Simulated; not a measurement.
# O3YV, a composed functional: a self-consistent calculation at fixed positions

Program: an electronic-structure code (development build), plane waves with its own PAW datasets. The cell is a known structure type with other elements put in, then strained and with its atoms displaced. It was generated, and needn't be a real material.

## Input

Lengths are in Å, energies in eV and positions fractional. Keys for the starting density, mixing and convergence are left out.

```yaml
crystal:
  lattice:
    - [3.72445, 0.00649, -0.011638]
    - [0.00649, 3.787132, -0.038173]
    - [-0.011638, -0.038173, 3.750595]
  atoms:
    - { symbol: O, position: [0.46839, 0.554927, 0.972205] }
    - { symbol: O, position: [0.974398, 0.627038, 0.469142] }
    - { symbol: O, position: [0.496345, 0.987508, 0.465214] }
    - { symbol: "Y", position: [0.05043, 0.066938, 0.958344] }
    - { symbol: V, position: [0.498243, 0.432348, 0.452834], spin: 2.0 }
kpoints:
  mp_grid: { grid: [3, 3, 3], shift: [0, 0, 0] }
magnetization:
  spin_polarized: true
scf:
  occupations: { method: fermi_dirac }
hamiltonian:
  pseudopotentials: { kind: paw }
  xc: { exchange: pbe, correlation: pbe, exx: { coeff: 0.076 } }
basis:
  ecutwfc: 420
```

## Result

The hybrid ran on the mesh above. Its free energy and density were then corrected to a 5×5×5 mesh, by adding the change that a PBE run showed between the two meshes.

- Free energy: -8467.5687 eV per cell, -1693.5137 eV per atom (its zero depends on the PAW datasets)
- Valence electrons: 42
- k-points at the start of the run: 14
- Spin: collinear
- Total spin moment of the cell: about 2.0 μB

Electrons near each atom are the smooth valence density's integral over a sphere (radii in Å: O 0.95, Y 1.40, V 1.40). The spheres may overlap, only waves up to 11 Å⁻¹ are summed, and the values aren't ionic charges. The spin moments are the program's own, from other spheres that don't overlap.

| Atom | Electrons | Spin moment, μB |
|---|---|---|
| O 1 | 5.78 | 0.03 |
| O 2 | 5.72 | -0.01 |
| O 3 | 5.85 | 0.01 |
| Y 4 | 8.82 | 0.08 |
| V 5 | 14.00 | 1.08 |

Long-wave Fourier components of the smooth valence density, as the integral over the cell of the density times exp(-iG·r), in electrons:

| h k l | d, Å | Re | Im |
|---|---|---|---|
| 0 1 0 | 3.787 | -6.07 | -0.89 |
| 0 0 1 | 3.750 | -7.71 | -2.28 |
| 1 0 0 | 3.724 | -8.33 | -2.48 |
| 0 1 -1 | 2.692 | 5.68 | -2.70 |
| 1 1 0 | 2.660 | 6.87 | 1.68 |
| 1 -1 0 | 2.651 | 8.50 | -3.70 |
| 1 0 -1 | 2.651 | 6.80 | -5.39 |
| 0 1 1 | 2.638 | 5.41 | 1.48 |
| 1 0 1 | 2.634 | 7.94 | 0.07 |
| 1 1 -1 | 2.189 | 4.47 | -7.74 |
| 1 -1 1 | 2.175 | 4.13 | 7.87 |
| 1 -1 -1 | 2.155 | 7.32 | 6.24 |
| 1 1 1 | 2.151 | 7.83 | -5.98 |
| 0 2 0 | 1.893 | 10.1 | -1.98 |

This state isn't known to be the ground state. The atoms' spin moments are those before the correction to the finer mesh. A hybrid can settle in a wrong state on a partly filled d or f shell, so these values are doubtful.
